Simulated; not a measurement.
# Cs2Ag2Bi2, PBEsol: a self-consistent calculation at fixed positions

Program: an electronic-structure code (development build), plane waves with its own PAW datasets. The cell is a known structure type with other elements put in, then strained and with its atoms displaced. It was generated, and needn't be a real material.

## Input

Lengths are in Å, energies in eV and positions fractional. Keys for the starting density, mixing and convergence are left out.

```yaml
crystal:
  lattice:
    - [5.111741, 0.002917, -0.005393]
    - [-2.553344, 4.449337, -0.005053]
    - [-0.009957, -0.016521, 9.548756]
  atoms:
    - { symbol: Cs, position: [0.002382, 0.997674, 0.003769] }
    - { symbol: Cs, position: [0.987446, 0.997487, 0.503922] }
    - { symbol: Ag, position: [0.329161, 0.665104, 0.25558] }
    - { symbol: Ag, position: [0.655694, 0.317939, 0.746345] }
    - { symbol: Bi, position: [0.335692, 0.665068, 0.746299] }
    - { symbol: Bi, position: [0.670069, 0.340344, 0.249244] }
kpoints:
  mp_grid: { grid: [4, 4, 2], shift: [0.5, 0.0, 0.0] }
magnetization:
  spin_polarized: false
scf:
  occupations: { method: fermi_dirac }
  lower_state_search: "off"
hamiltonian:
  pseudopotentials: { kind: paw }
  xc: pbesol
basis:
  ecutwfc: 420
```

## Result

- Free energy: -50700.1177 eV per cell, -8450.0196 eV per atom (its zero depends on the PAW datasets)
- Energy extrapolated to zero smearing: -50699.9977 eV per cell
- Valence electrons: 86
- k-points at the start of the run: 16
- Spin: not polarised

Electrons near each atom are the smooth valence density's integral over a sphere (radii in Å: Cs 1.40, Ag 1.40, Bi 1.40). The spheres may overlap, only waves up to 11 Å⁻¹ are summed, and the values aren't ionic charges.

| Atom | Electrons |
|---|---|
| Cs 1 | 6.70 |
| Cs 2 | 6.70 |
| Ag 3 | 17.97 |
| Ag 4 | 17.97 |
| Bi 5 | 12.84 |
| Bi 6 | 12.84 |

Long-wave Fourier components of the smooth valence density, as its integral over the cell times exp(-iG·r), in electrons:

| h k l | d, Å | Re | Im |
|---|---|---|---|
| 0 0 1 | 9.549 | -1.32 | 0.01 |
| 0 0 2 | 4.774 | -43.5 | -0.79 |
| 0 1 0 | 4.451 | -15.4 | -0.41 |
| 1 0 0 | 4.435 | -16.5 | -0.24 |
| 1 -1 0 | 4.431 | -16.2 | 0.28 |
| 0 1 -1 | 4.039 | -8.54 | -2.11 |
| 0 1 1 | 4.029 | 9.55 | 1.32 |
| 1 0 -1 | 4.028 | 8.37 | 1.52 |
| 1 -1 -1 | 4.019 | -7.04 | -0.72 |
| 1 -1 1 | 4.019 | 8.13 | -0.97 |
| 1 0 1 | 4.017 | -7.26 | -1.55 |
| 0 1 -2 | 3.261 | 29.3 | 0.94 |
| 1 0 -2 | 3.255 | 28.2 | 0.89 |
| 0 1 2 | 3.250 | 27.1 | 0.33 |

This state isn't known to be the ground state.
